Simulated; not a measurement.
# LuSi2Ru2, PBE: a self-consistent calculation at fixed positions

Program: an electronic-structure code (development build), plane waves with its own PAW datasets. The cell is disordered. It was generated, and needn't be a real material.

## Input

Lengths are in Å, energies in eV and positions fractional. Keys for the starting density, mixing and convergence are left out.

```yaml
crystal:
  lattice:
    - [4.358163, -0.118017, 0.100641]
    - [0.521865, 4.41758, -0.468116]
    - [0.314775, -0.280827, 4.610385]
  atoms:
    - { symbol: Lu, position: [0.046912, 0.544346, 0.852922] }
    - { symbol: Si, position: [0.800911, 0.249041, 0.408387] }
    - { symbol: Si, position: [0.509289, 0.661502, 0.186794] }
    - { symbol: Ru, position: [0.504486, 0.931203, 0.687445] }
    - { symbol: Ru, position: [0.323609, 0.182955, 0.237479] }
kpoints:
  mp_grid: { grid: [4, 4, 4], shift: [0.0, 0.5, 0.0] }
magnetization:
  spin_polarized: false
scf:
  occupations: { method: fermi_dirac }
  lower_state_search: "off"
hamiltonian:
  pseudopotentials: { kind: paw }
  xc: pbe
basis:
  ecutwfc: 420
```

## Result

- Free energy: -27761.3450 eV per cell, -5552.2690 eV per atom (its zero depends on the PAW datasets)
- Energy extrapolated to zero smearing: -27761.2764 eV per cell
- Valence electrons: 65
- k-points at the start of the run: 32
- Spin: not polarised

Electrons near each atom are the smooth valence density's integral over a sphere (radii in Å: Lu 1.40, Si 1.40, Ru 1.40). The spheres may overlap, only waves up to 11 Å⁻¹ are summed, and the values aren't ionic charges.

| Atom | Electrons |
|---|---|
| Lu 1 | 23.05 |
| Si 2 | 3.76 |
| Si 3 | 3.85 |
| Ru 4 | 15.21 |
| Ru 5 | 15.59 |

Long-wave Fourier components of the smooth valence density, as its integral over the cell times exp(-iG·r), in electrons:

| h k l | d, Å | Re | Im |
|---|---|---|---|
| 0 0 1 | 4.546 | 7.55 | 12.2 |
| 0 1 0 | 4.394 | -4.41 | -0.89 |
| 1 0 0 | 4.319 | 0.05 | -14.5 |
| 0 1 -1 | 3.459 | 3.24 | 11.1 |
| 1 0 1 | 3.315 | 8.45 | 4.75 |
| 1 1 0 | 3.253 | -33.1 | 4.50 |
| 1 0 -1 | 2.975 | 16.8 | -13.8 |
| 1 -1 0 | 2.932 | -19.7 | -1.67 |
| 0 1 1 | 2.926 | -28.8 | -6.62 |
| 1 -1 1 | 2.700 | -15.2 | -27.3 |
| 1 1 -1 | 2.699 | -2.01 | 16.7 |
| 1 1 1 | 2.595 | -10.0 | -3.50 |
| 1 -1 -1 | 2.280 | 2.83 | 20.1 |
| 0 0 2 | 2.273 | -15.8 | 7.56 |

This state isn't known to be the ground state.
